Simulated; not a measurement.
# Se4Ti2, a composed functional: a self-consistent calculation at fixed positions

Program: an electronic-structure code (development build), plane waves with its own PAW datasets. The cell is a known structure type with other elements put in, at an estimated volume. It was generated, and needn't be a real material.

## Input

Lengths are in Å, energies in eV and positions fractional. Keys for the starting density, mixing and convergence are left out.

```yaml
crystal:
  lattice:
    - [1.652686, 2.862535, 0.0]
    - [-1.652686, 2.862535, 0.0]
    - [0.0, 0.0, 12.96816]
  atoms:
    - { symbol: Se, position: [0.3333, 0.3334, 0.625], spin: 0.0 }
    - { symbol: Se, position: [0.6666, 0.6667, 0.125], spin: 0.0 }
    - { symbol: Se, position: [0.3333, 0.3334, 0.875], spin: 0.0 }
    - { symbol: Se, position: [0.6667, 0.6667, 0.375], spin: 0.0 }
    - { symbol: Ti, position: [0.3333, 0.3334, 0.25], spin: 1.0 }
    - { symbol: Ti, position: [0.6666, 0.6667, 0.75], spin: 1.0 }
kpoints:
  mp_grid: { grid: [4, 4, 1], shift: [0, 0, 0] }
magnetization:
  spin_polarized: true
scf:
  occupations: { method: fermi_dirac, width: 0.0279 }
hamiltonian:
  pseudopotentials: { kind: paw }
  xc: { preset: r2scan0, exx: 0.218 }
basis:
  ecutwfc: 500
```

## Result

The hybrid ran on the mesh above. Its free energy and density were then corrected to a 6×6×2 mesh, by adding the change that an r2SCAN run showed between the two meshes.

- Free energy: -26922.9295 eV per cell, -4487.1549 eV per atom (its zero depends on the PAW datasets)
- Valence electrons: 88
- k-points at the start of the run: 10
- Spin: collinear, with every site's spin moment under 0.01 μB

Electrons near each atom are the smooth valence density's integral over a sphere (radii in Å: Se 1.40, Ti 1.40). The spheres may overlap, only waves up to 11 Å⁻¹ are summed, and the values aren't ionic charges.

| Atom | Electrons |
|---|---|
| Se 1 | 15.22 |
| Se 2 | 15.22 |
| Se 3 | 15.22 |
| Se 4 | 15.22 |
| Ti 5 | 11.16 |
| Ti 6 | 11.16 |

Long-wave Fourier components of the smooth valence density, as its integral over the cell times exp(-iG·r), in electrons:

| h k l | d, Å | Re | Im |
|---|---|---|---|
| 0 0 2 | 6.484 | -20.9 | 0.00 |
| 0 0 4 | 3.242 | -30.5 | 0.00 |
| 0 1 0 | 2.862 | -28.3 | 0.01 |
| 1 0 0 | 2.862 | -28.3 | -0.01 |
| 1 1 0 | 2.862 | -28.3 | 0.00 |
| 0 1 1 | 2.795 | 13.8 | 0.00 |
| 0 1 -1 | 2.795 | -13.8 | 0.00 |
| 1 0 1 | 2.795 | 13.7 | 0.00 |
| 1 0 -1 | 2.795 | -13.7 | 0.00 |
| 1 1 1 | 2.795 | -13.7 | 0.00 |
| 1 1 -1 | 2.795 | 13.8 | -0.01 |
| 0 1 2 | 2.619 | 6.58 | 0.00 |
| 0 1 -2 | 2.619 | 6.58 | 0.00 |
| 1 0 2 | 2.619 | 6.58 | 0.01 |

This state isn't known to be the ground state.
